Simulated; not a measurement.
# Ag6Sr3Eu, PBE: a self-consistent calculation at fixed positions

Program: an electronic-structure code (development build), plane waves with its own PAW datasets. The cell is a crystal's, with a point defect. It was generated, and needn't be a real material.

## Input

Lengths are in Å, energies in eV and positions fractional. Keys for the starting density, mixing and convergence are left out.

```yaml
crystal:
  lattice:
    - [8.013113, -0.024678, 0.190523]
    - [-0.024678, 7.421192, -0.060488]
    - [0.11119, -0.035301, 4.601134]
  atoms:
    - { symbol: Ag, position: [0.36388, 0.880419, 0.501915] }
    - { symbol: Ag, position: [0.132005, 0.376847, 0.512307] }
    - { symbol: Ag, position: [0.627954, 0.132623, 0.477043] }
    - { symbol: Ag, position: [0.874914, 0.606303, 0.499512] }
    - { symbol: Ag, position: [0.003443, 0.99751, 0.511453] }
    - { symbol: Ag, position: [0.509747, 0.508, 0.496552] }
    - { symbol: Sr, position: [0.166327, 0.67375, 0.00727] }
    - { symbol: Eu, position: [0.332455, 0.171431, 0.995321] }
    - { symbol: Sr, position: [0.835493, 0.327331, 0.010224] }
    - { symbol: Sr, position: [0.667623, 0.833827, 0.991286] }
kpoints:
  mp_grid: { grid: [3, 3, 4], shift: [0.0, 0.0, 0.5] }
magnetization:
  spin_polarized: true
scf:
  occupations: { method: fermi_dirac }
hamiltonian:
  pseudopotentials: { kind: paw }
  xc: pbe
basis:
  ecutwfc: 420
```

## Result

- Free energy: -64944.7418 eV per cell, -6494.4742 eV per atom (its zero depends on the PAW datasets)
- Energy extrapolated to zero smearing: -64944.6501 eV per cell
- Valence electrons: 161
- k-points at the start of the run: 18
- Spin: collinear
- Total spin moment of the cell: about 7.1 μB

Electrons near each atom are the smooth valence density's integral over a sphere (radii in Å: Ag 1.40, Sr 1.40, Eu 1.40). The spheres may overlap, only waves up to 11 Å⁻¹ are summed, and the values aren't ionic charges. The spin moments are the program's own, from other spheres that don't overlap.

| Atom | Electrons | Spin moment, μB |
|---|---|---|
| Ag 1 | 18.09 | 0.00 |
| Ag 2 | 18.10 | 0.00 |
| Ag 3 | 18.09 | 0.00 |
| Ag 4 | 18.11 | 0.00 |
| Ag 5 | 17.95 | 0.00 |
| Ag 6 | 17.95 | 0.00 |
| Sr 7 | 8.05 | 0.01 |
| Eu 8 | 14.76 | 6.78 |
| Sr 9 | 8.06 | 0.00 |
| Sr 10 | 8.03 | 0.01 |

Long-wave Fourier components of the smooth valence density, as its integral over the cell times exp(-iG·r), in electrons:

| h k l | d, Å | Re | Im |
|---|---|---|---|
| 1 0 0 | 8.006 | -2.50 | -6.30 |
| 0 1 0 | 7.420 | 1.86 | -7.21 |
| 1 -1 0 | 5.458 | -5.18 | -8.13 |
| 1 1 0 | 5.426 | -11.6 | -2.68 |
| 0 0 1 | 4.597 | -61.7 | -0.12 |
| 1 0 1 | 4.071 | -0.55 | -1.81 |
| 2 0 0 | 4.003 | 10.7 | 2.52 |
| 0 1 -1 | 3.935 | 5.52 | -4.21 |
| 1 0 -1 | 3.906 | -5.99 | -7.46 |
| 0 1 1 | 3.881 | 3.60 | -4.32 |
| 0 2 0 | 3.710 | 16.5 | -5.05 |
| 1 -1 1 | 3.595 | -2.55 | 1.45 |
| 1 1 1 | 3.544 | -10.2 | 1.55 |
| 2 -1 0 | 3.532 | 14.9 | -0.36 |

This state isn't known to be the ground state.
